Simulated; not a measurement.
# Te6Ta4, a composed functional: a self-consistent calculation at fixed positions

Program: an electronic-structure code (development build), plane waves with its own PAW datasets. The cell is a slab in vacuum. It was generated, and needn't be a real material.

## Input

Lengths are in Å, energies in eV and positions fractional. Keys for the starting density, mixing and convergence are left out.

```yaml
crystal:
  lattice:
    - [7.447195, 0.0, 0.0]
    - [0.723917, 10.407988, 0.0]
    - [0.0, 0.0, 19.5506529]
  atoms:
    - { symbol: Te, position: [0.218726, 0.963748, 0.43476809] }
    - { symbol: Te, position: [0.644679, 0.990144, 0.56523191] }
    - { symbol: Ta, position: [0.067887, 0.371443, 0.4662493] }
    - { symbol: Ta, position: [0.874379, 0.579211, 0.54863328] }
    - { symbol: Ta, position: [0.929798, 0.839442, 0.48753311] }
    - { symbol: Ta, position: [0.979374, 0.113666, 0.51733181] }
    - { symbol: Te, position: [0.625045, 0.693229, 0.44392231] }
    - { symbol: Te, position: [0.279673, 0.229223, 0.56313191] }
    - { symbol: Te, position: [0.186964, 0.613679, 0.48157724] }
    - { symbol: Te, position: [0.706406, 0.327902, 0.5128332] }
kpoints:
  mp_grid: { grid: [3, 2, 1], shift: [0.0, 0.0, 0.0] }
magnetization:
  spin_polarized: false
scf:
  occupations: { method: fermi_dirac }
  lower_state_search: "off"
hamiltonian:
  pseudopotentials: { kind: paw }
  xc: { exchange: r2scan, correlation: pbe }
efield:
  axis: 3
  dipole_correction: true
basis:
  ecutwfc: 500
```

## Result

- Free energy: -81726.6432 eV per cell, -8172.6643 eV per atom (its zero depends on the PAW datasets)
- Energy extrapolated to zero smearing: -81726.4934 eV per cell
- Valence electrons: 148
- k-points at the start of the run: 4
- Spin: not polarised

Electrons near each atom are the smooth valence density's integral over a sphere (radii in Å: Te 1.40, Ta 1.40). The spheres may overlap, only waves up to 11 Å⁻¹ are summed, and the values aren't ionic charges.

| Atom | Electrons |
|---|---|
| Te 1 | 14.10 |
| Te 2 | 14.00 |
| Ta 3 | 10.93 |
| Ta 4 | 10.89 |
| Ta 5 | 10.85 |
| Ta 6 | 10.91 |
| Te 7 | 14.03 |
| Te 8 | 14.11 |
| Te 9 | 14.19 |
| Te 10 | 14.07 |

Long-wave Fourier components of the smooth valence density, as its integral over the cell times exp(-iG·r), in electrons:

| h k l | d, Å | Re | Im |
|---|---|---|---|
| 0 0 1 | 19.551 | -140 | 1.63 |
| 0 1 0 | 10.408 | 4.88 | -0.52 |
| 0 0 2 | 9.775 | 117 | -2.62 |
| 0 1 1 | 9.187 | 8.85 | 3.25 |
| 0 1 -1 | 9.187 | -15.1 | -1.92 |
| 1 0 0 | 7.429 | 22.4 | 3.58 |
| 0 1 2 | 7.125 | -23.0 | -5.80 |
| 0 1 -2 | 7.125 | 20.1 | 3.67 |
| 1 0 1 | 6.945 | -29.4 | -6.37 |
| 1 0 -1 | 6.945 | -15.9 | -1.52 |
| 0 0 3 | 6.517 | -85.2 | 2.60 |
| 1 1 0 | 6.255 | -15.2 | -6.21 |
| 1 1 1 | 5.958 | 2.15 | -3.63 |
| 1 1 -1 | 5.958 | 23.3 | 13.9 |

This state isn't known to be the ground state.
